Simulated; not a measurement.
# TiCl2, a composed functional: a self-consistent calculation at fixed positions

Program: an electronic-structure code (development build), plane waves with its own PAW datasets. The cell is strained, with displaced atoms. It was generated, and needn't be a real material.

## Input

Lengths are in Å, energies in eV and positions fractional. Keys for the starting density, mixing and convergence are left out.

```yaml
crystal:
  lattice:
    - [3.689316, -0.004944, -0.102071]
    - [-1.84894, 3.130954, 0.042326]
    - [-0.168398, -0.016591, 6.065911]
  atoms:
    - { symbol: Ti, position: [0.984997, 0.009517, 0.992606], spin: 1.0 }
    - { symbol: Cl, position: [0.34982, 0.714143, 0.250479] }
    - { symbol: Cl, position: [0.637486, 0.3092, 0.750072] }
kpoints:
  mp_grid: { grid: [6, 6, 3], shift: [0, 0, 0] }
magnetization:
  spin_polarized: true
scf:
  occupations: { method: cold, width: 0.2039 }
hamiltonian:
  pseudopotentials: { kind: paw }
  xc:
    exchange: pbe
    correlation: pbe
    exx: { coeff: 0.202, omega: 0.285 }
basis:
  ecutwfc: 420
```

## Result

- Free energy: -4663.9898 eV per cell, -1554.6633 eV per atom (its zero depends on the PAW datasets)
- Energy extrapolated to zero smearing: -4663.9898 eV per cell
- Valence electrons: 26
- k-points at the start of the run: 56
- Spin: collinear
- Total spin moment of the cell: about 2.0 μB

Electrons near each atom are the smooth valence density's integral over a sphere (radii in Å: Ti 1.40, Cl 1.28). The spheres may overlap, only waves up to 11 Å⁻¹ are summed, and the values aren't ionic charges. The spin moments are the program's own, from other spheres that don't overlap.

| Atom | Electrons | Spin moment, μB |
|---|---|---|
| Ti 1 | 10.68 | 1.53 |
| Cl 2 | 6.26 | 0.01 |
| Cl 3 | 6.28 | 0.01 |

Long-wave Fourier components of the smooth valence density, as its integral over the cell times exp(-iG·r), in electrons:

| h k l | d, Å | Re | Im |
|---|---|---|---|
| 0 0 1 | 6.059 | 10.2 | 0.46 |
| 1 -1 0 | 3.179 | 3.18 | 0.68 |
| 1 0 0 | 3.171 | 2.86 | 0.53 |
| 0 1 0 | 3.128 | 5.30 | -0.29 |
| 0 0 2 | 3.029 | 0.30 | 0.73 |
| 1 0 -1 | 2.870 | 12.2 | 0.55 |
| 1 -1 -1 | 2.869 | 1.64 | 0.14 |
| 0 1 -1 | 2.786 | 0.89 | -0.30 |
| 0 1 1 | 2.773 | 12.8 | -0.54 |
| 1 -1 1 | 2.765 | 11.7 | 1.92 |
| 1 0 1 | 2.753 | 1.92 | 0.79 |
| 1 0 -2 | 2.248 | 8.24 | 0.11 |
| 1 -1 -2 | 2.244 | 7.91 | 0.61 |
| 0 1 -2 | 2.182 | 6.46 | -0.91 |

This state isn't known to be the ground state.
